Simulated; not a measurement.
# Cu3NbS4Ni, r2SCAN: a self-consistent calculation at fixed positions

Program: an electronic-structure code (development build), plane waves with its own PAW datasets. The cell is a crystal's, with a point defect. It was generated, and needn't be a real material.

## Input

Lengths are in Å, energies in eV and positions fractional. Keys for the starting density, mixing and convergence are left out.

```yaml
crystal:
  lattice:
    - [5.564263, -0.02152, -0.014666]
    - [-0.02152, 5.736271, 0.017215]
    - [-0.014666, 0.017215, 5.565329]
  atoms:
    - { symbol: Cu, position: [0.480004, 0.007846, 0.025498] }
    - { symbol: Cu, position: [0.97211, 0.491831, 0.004318] }
    - { symbol: Cu, position: [0.974037, 0.986167, 0.498733] }
    - { symbol: Nb, position: [0.985938, 0.028456, 0.005086] }
    - { symbol: S, position: [0.259142, 0.219662, 0.210794] }
    - { symbol: S, position: [0.246119, 0.736554, 0.779] }
    - { symbol: S, position: [0.756007, 0.727782, 0.26248] }
    - { symbol: S, position: [0.764905, 0.262329, 0.732689] }
    - { symbol: Ni, position: [0.498502, 0.518157, 0.948246] }
kpoints:
  mp_grid: { grid: [3, 3, 3], shift: [0.0, 0.0, 0.5] }
magnetization:
  spin_polarized: false
scf:
  occupations: { method: fermi_dirac }
  lower_state_search: "off"
hamiltonian:
  pseudopotentials: { kind: paw }
  xc: r2scan
basis:
  ecutwfc: 500
```

## Result

- Free energy: -33928.7109 eV per cell, -3769.8568 eV per atom (its zero depends on the PAW datasets)
- Energy extrapolated to zero smearing: -33928.6785 eV per cell
- Valence electrons: 112
- k-points at the start of the run: 14
- Spin: not polarised

Electrons near each atom are the smooth valence density's integral over a sphere (radii in Å: Cu 1.40, Nb 1.40, S 1.32, Ni 1.38). The spheres may overlap, only waves up to 11 Å⁻¹ are summed, and the values aren't ionic charges.

| Atom | Electrons |
|---|---|
| Cu 1 | 18.79 |
| Cu 2 | 18.67 |
| Cu 3 | 18.46 |
| Nb 4 | 11.59 |
| S 5 | 5.77 |
| S 6 | 5.50 |
| S 7 | 5.36 |
| S 8 | 5.45 |
| Ni 9 | 17.59 |

Long-wave Fourier components of the smooth valence density, as its integral over the cell times exp(-iG·r), in electrons:

| h k l | d, Å | Re | Im |
|---|---|---|---|
| 0 1 0 | 5.736 | 10.8 | -0.16 |
| 0 0 1 | 5.565 | 44.1 | 1.59 |
| 1 0 0 | 5.564 | 11.4 | 4.40 |
| 1 -1 0 | 4.009 | 7.49 | -0.68 |
| 0 1 1 | 4.006 | -22.4 | -11.2 |
| 0 1 -1 | 3.982 | -21.2 | 5.10 |
| 1 1 0 | 3.979 | 7.53 | -4.40 |
| 1 0 -1 | 3.945 | -21.5 | -0.84 |
| 1 0 1 | 3.925 | -21.6 | -6.10 |
| 1 -1 -1 | 3.265 | -21.6 | 2.52 |
| 1 -1 1 | 3.241 | -26.4 | -6.75 |
| 1 1 1 | 3.237 | -24.0 | 8.08 |
| 1 1 -1 | 3.236 | -23.4 | -28.7 |
| 0 2 0 | 2.868 | 52.2 | -4.42 |

This state isn't known to be the ground state.
